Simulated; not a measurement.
# NiPt2Cr, PBE: a self-consistent calculation at fixed positions

Program: an electronic-structure code (development build), plane waves with its own PAW datasets. The cell is a known structure type with other elements put in, then strained and with its atoms displaced. It was generated, and needn't be a real material.

## Input

Lengths are in Å, energies in eV and positions fractional. Keys for the starting density, mixing and convergence are left out.

```yaml
crystal:
  lattice:
    - [3.819636, -0.000136, 0.008396]
    - [-0.000136, 3.815997, 0.006099]
    - [0.008235, 0.005982, 3.748223]
  atoms:
    - { symbol: Ni, position: [0.563495, 0.486388, 0.005667] }
    - { symbol: Pt, position: [0.010805, 0.530717, 0.524837] }
    - { symbol: Pt, position: [0.532307, 0.013469, 0.494685] }
    - { symbol: Cr, position: [0.990401, 0.997617, 0.044821] }
kpoints:
  mp_grid: { grid: [5, 5, 5], shift: [0.5, 0.5, 0.0] }
magnetization:
  spin_polarized: false
scf:
  occupations: { method: fermi_dirac }
  lower_state_search: "off"
hamiltonian:
  pseudopotentials: { kind: paw }
  xc: pbe
basis:
  ecutwfc: 420
```

## Result

- Free energy: -34263.4951 eV per cell, -8565.8738 eV per atom (its zero depends on the PAW datasets)
- Energy extrapolated to zero smearing: -34263.3670 eV per cell
- Valence electrons: 68
- k-points at the start of the run: 63
- Spin: not polarised

Electrons near each atom are the smooth valence density's integral over a sphere (radii in Å: Ni 1.38, Pt 1.40, Cr 1.40). The spheres may overlap, only waves up to 11 Å⁻¹ are summed, and the values aren't ionic charges.

| Atom | Electrons |
|---|---|
| Ni 1 | 17.87 |
| Pt 2 | 17.21 |
| Pt 3 | 17.24 |
| Cr 4 | 13.60 |

Long-wave Fourier components of the smooth valence density, as its integral over the cell times exp(-iG·r), in electrons:

| h k l | d, Å | Re | Im |
|---|---|---|---|
| 1 0 0 | 3.820 | -2.87 | 8.25 |
| 0 1 0 | 3.816 | -4.03 | 0.28 |
| 0 0 1 | 3.748 | -0.44 | -1.94 |
| 1 -1 0 | 2.700 | 0.73 | -5.68 |
| 1 1 0 | 2.700 | 2.17 | 1.99 |
| 1 0 1 | 2.681 | -3.12 | 4.04 |
| 0 1 1 | 2.678 | -5.07 | -5.75 |
| 0 1 -1 | 2.670 | -4.43 | 1.76 |
| 1 0 -1 | 2.669 | -4.10 | 4.36 |
| 1 1 1 | 2.196 | 31.5 | -10.2 |
| 1 -1 1 | 2.192 | 31.4 | -8.12 |
| 1 -1 -1 | 2.190 | 31.2 | -1.63 |
| 1 1 -1 | 2.185 | 31.7 | -3.64 |
| 2 0 0 | 1.910 | 24.3 | -9.54 |

This state isn't known to be the ground state.
